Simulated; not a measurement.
# Co3N3Hf6Al2, PBE: a self-consistent calculation at fixed positions

Program: an electronic-structure code (development build), plane waves with its own PAW datasets. The cell is a stack of two films. It was generated, and needn't be a real material.

## Input

Lengths are in Å, energies in eV and positions fractional. Keys for the starting density, mixing and convergence are left out.

```yaml
crystal:
  lattice:
    - [3.084636, -0.00219, 0.005706]
    - [-1.54042, -2.70365, -0.041139]
    - [0.045807, 0.354901, 24.97829]
  atoms:
    - { symbol: Co, position: [0.715338, 0.85075, 0.058895] }
    - { symbol: Co, position: [0.101337, 0.603026, 0.145754] }
    - { symbol: Co, position: [0.412937, 0.235188, 0.230057] }
    - { symbol: "N", position: [0.081727, 0.571552, 0.019638] }
    - { symbol: "N", position: [0.402371, 0.229376, 0.104984] }
    - { symbol: "N", position: [0.745139, 0.91507, 0.189393] }
    - { symbol: Hf, position: [0.968419, 0.642926, 0.316302] }
    - { symbol: Hf, position: [0.974575, 0.665556, 0.681598] }
    - { symbol: Hf, position: [0.627536, 0.984064, 0.440251] }
    - { symbol: Hf, position: [0.637825, 0.998423, 0.80394] }
    - { symbol: Hf, position: [0.279717, 0.285411, 0.562706] }
    - { symbol: Hf, position: [0.290048, 0.313066, 0.926379] }
    - { symbol: Al, position: [0.983731, 0.666639, 0.498859] }
    - { symbol: Al, position: [0.95697, 0.652541, 0.870987] }
kpoints:
  mp_grid: { grid: [7, 7, 1], shift: [0.0, 0.5, 0.0] }
magnetization:
  spin_polarized: false
scf:
  occupations: { method: fermi_dirac }
  lower_state_search: "off"
hamiltonian:
  pseudopotentials: { kind: paw }
  xc: pbe
basis:
  ecutwfc: 420
```

## Result

- Free energy: -111920.0828 eV per cell, -7994.2916 eV per atom (its zero depends on the PAW datasets)
- Energy extrapolated to zero smearing: -111919.8481 eV per cell
- Valence electrons: 228
- k-points at the start of the run: 25
- Spin: not polarised

Electrons near each atom are the smooth valence density's integral over a sphere (radii in Å: Co 1.39, N 1.02, Hf 1.40, Al 1.40). The spheres may overlap, only waves up to 11 Å⁻¹ are summed, and the values aren't ionic charges.

| Atom | Electrons |
|---|---|
| Co 1 | 17.04 |
| Co 2 | 17.11 |
| Co 3 | 16.88 |
| N 4 | 4.62 |
| N 5 | 4.76 |
| N 6 | 4.76 |
| Hf 7 | 24.01 |
| Hf 8 | 23.90 |
| Hf 9 | 24.52 |
| Hf 10 | 24.33 |
| Hf 11 | 24.41 |
| Hf 12 | 24.58 |
| Al 13 | 3.76 |
| Al 14 | 3.81 |

Long-wave Fourier components of the smooth valence density, as its integral over the cell times exp(-iG·r), in electrons:

| h k l | d, Å | Re | Im |
|---|---|---|---|
| 0 0 1 | 24.971 | 0.60 | -6.30 |
| 0 0 2 | 12.485 | -4.73 | -2.99 |
| 0 0 3 | 8.323 | -9.38 | 4.46 |
| 0 0 4 | 6.243 | -3.77 | -0.84 |
| 0 0 5 | 4.994 | -12.3 | -2.15 |
| 0 0 6 | 4.162 | -8.49 | 13.6 |
| 0 0 7 | 3.567 | 0.68 | 6.73 |
| 0 0 8 | 3.121 | -99.1 | -18.4 |
| 0 0 9 | 2.775 | 42.3 | -44.7 |
| 0 1 0 | 2.704 | 2.69 | 2.96 |
| 0 1 -1 | 2.696 | -13.8 | -8.22 |
| 1 0 0 | 2.681 | 0.57 | -3.61 |
| 0 1 1 | 2.680 | 3.95 | 8.38 |
| 1 -1 0 | 2.678 | -0.70 | -3.79 |

This state isn't known to be the ground state.
